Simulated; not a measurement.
# I2Sb2Se3Mn2, r2SCAN: a self-consistent calculation at fixed positions

Program: an electronic-structure code (development build), plane waves with its own PAW datasets. The cell is a crystal's, with a point defect. It was generated, and needn't be a real material.

## Input

Lengths are in Å, energies in eV and positions fractional. Keys for the starting density, mixing and convergence are left out.

```yaml
crystal:
  lattice:
    - [-0.002061, 4.175084, -0.00944]
    - [6.488263, -2.090942, -0.035801]
    - [0.279647, 0.023515, -10.078315]
  atoms:
    - { symbol: I, position: [0.428881, 0.750799, 0.908529] }
    - { symbol: I, position: [0.638658, 0.277217, 0.081603] }
    - { symbol: Sb, position: [0.34752, 0.615661, 0.285567] }
    - { symbol: Sb, position: [0.651143, 0.376279, 0.708333] }
    - { symbol: Se, position: [0.03737, 0.120276, 0.731336] }
    - { symbol: Se, position: [0.861194, 0.82456, 0.262289] }
    - { symbol: Se, position: [0.395834, 0.758296, 0.562372] }
    - { symbol: Mn, position: [0.033666, 0.031335, 0.524545] }
    - { symbol: Mn, position: [0.998421, 0.010172, 0.984245] }
kpoints:
  mp_grid: { grid: [5, 3, 2], shift: [0.0, 0.0, 0.0] }
magnetization:
  spin_polarized: false
scf:
  occupations: { method: fermi_dirac, width: 0.0939 }
  lower_state_search: "off"
hamiltonian:
  pseudopotentials: { kind: paw }
  xc: r2scan
basis:
  ecutwfc: 500
```

## Result

- Free energy: -52291.0138 eV per cell, -5810.1126 eV per atom (its zero depends on the PAW datasets)
- Energy extrapolated to zero smearing: -52290.7968 eV per cell
- Valence electrons: 142
- k-points at the start of the run: 16
- Spin: not polarised

Electrons near each atom are the smooth valence density's integral over a sphere (radii in Å: I 1.40, Sb 1.40, Se 1.40, Mn 1.40). The spheres may overlap, only waves up to 11 Å⁻¹ are summed, and the values aren't ionic charges.

| Atom | Electrons |
|---|---|
| I 1 | 15.09 |
| I 2 | 15.07 |
| Sb 3 | 13.18 |
| Sb 4 | 12.92 |
| Se 5 | 15.22 |
| Se 6 | 15.28 |
| Se 7 | 14.83 |
| Mn 8 | 14.18 |
| Mn 9 | 14.02 |

Long-wave Fourier components of the smooth valence density, as its integral over the cell times exp(-iG·r), in electrons:

| h k l | d, Å | Re | Im |
|---|---|---|---|
| 0 0 1 | 10.076 | 3.70 | 10.2 |
| 0 1 0 | 6.484 | 23.4 | 13.8 |
| 0 1 1 | 5.539 | 19.1 | -1.93 |
| 0 1 -1 | 5.370 | -18.5 | -20.0 |
| 0 0 2 | 5.038 | -0.45 | -12.3 |
| 0 1 2 | 4.045 | -2.63 | 1.38 |
| 1 -1 0 | 3.975 | 22.5 | 15.4 |
| 1 0 0 | 3.973 | 2.41 | 0.86 |
| 0 1 -2 | 3.914 | 44.9 | 2.97 |
| 1 0 1 | 3.715 | 0.93 | 13.4 |
| 1 -1 -1 | 3.706 | -2.22 | -5.75 |
| 1 -1 1 | 3.691 | -7.95 | -7.47 |
| 1 0 -1 | 3.677 | -11.8 | 11.2 |
| 0 0 3 | 3.359 | 14.3 | 20.3 |

This state isn't known to be the ground state.
